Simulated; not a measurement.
# EuRhAl4Ge2, r2SCAN: a self-consistent calculation at fixed positions

Program: an electronic-structure code (development build), plane waves with its own PAW datasets. The cell is a known structure type with other elements put in, at an estimated volume. It was generated, and needn't be a real material.

## Input

Lengths are in Å, energies in eV and positions fractional. Keys for the starting density, mixing and convergence are left out.

```yaml
crystal:
  lattice:
    - [4.230796, 0.0, 0.0]
    - [0.0, 4.230796, 0.0]
    - [0.0, 0.0, 8.397765]
  atoms:
    - { symbol: Eu, position: [0.0, 0.0, 0.5] }
    - { symbol: Rh, position: [0.0, 0.0, 0.0] }
    - { symbol: Al, position: [0.0, 0.5, 0.168] }
    - { symbol: Al, position: [0.5, 0.0, 0.168] }
    - { symbol: Al, position: [0.0, 0.5, 0.832] }
    - { symbol: Al, position: [0.5, 0.0, 0.832] }
    - { symbol: Ge, position: [0.5, 0.5, 0.3574] }
    - { symbol: Ge, position: [0.5, 0.5, 0.6426] }
kpoints:
  mp_grid: { grid: [4, 4, 2], shift: [0.0, 0.0, 0.5] }
magnetization:
  spin_polarized: false
scf:
  occupations: { method: fermi_dirac, width: 0.0133 }
  lower_state_search: standard
hamiltonian:
  pseudopotentials: { kind: paw }
  xc: r2scan
basis:
  ecutwfc: 500
```

## Result

- Free energy: -25960.6114 eV per cell, -3245.0764 eV per atom (its zero depends on the PAW datasets)
- Energy extrapolated to zero smearing: -25960.6084 eV per cell
- Valence electrons: 74
- k-points at the start of the run: 16 (the crystal's symmetry wasn't imposed)
- Spin: not polarised

Electrons near each atom are the smooth valence density's integral over a sphere (radii in Å: Eu 1.40, Rh 1.40, Al 1.40, Ge 1.40). The spheres may overlap, only waves up to 11 Å⁻¹ are summed, and the values aren't ionic charges.

| Atom | Electrons |
|---|---|
| Eu 1 | 14.73 |
| Rh 2 | 16.65 |
| Al 3 | 2.17 |
| Al 4 | 2.17 |
| Al 5 | 2.17 |
| Al 6 | 2.17 |
| Ge 7 | 13.26 |
| Ge 8 | 13.26 |

Long-wave Fourier components of the smooth valence density, as its integral over the cell times exp(-iG·r), in electrons:

| h k l | d, Å | Re | Im |
|---|---|---|---|
| 0 0 1 | 8.398 | -11.2 | 0.00 |
| 0 1 0 | 4.231 | 2.94 | 0.00 |
| 1 0 0 | 4.231 | 2.98 | 0.00 |
| 0 0 2 | 4.199 | 18.1 | 0.00 |
| 0 1 1 | 3.778 | 14.9 | 0.00 |
| 0 1 -1 | 3.778 | 14.9 | 0.00 |
| 1 0 1 | 3.778 | 14.9 | 0.00 |
| 1 0 -1 | 3.778 | 14.9 | 0.00 |
| 1 1 0 | 2.992 | 37.7 | 0.00 |
| 1 -1 0 | 2.992 | 37.7 | 0.00 |
| 0 1 2 | 2.980 | 24.5 | 0.00 |
| 0 1 -2 | 2.980 | 24.5 | 0.00 |
| 1 0 2 | 2.980 | 24.5 | 0.00 |
| 1 0 -2 | 2.980 | 24.5 | 0.00 |

This state isn't known to be the ground state.
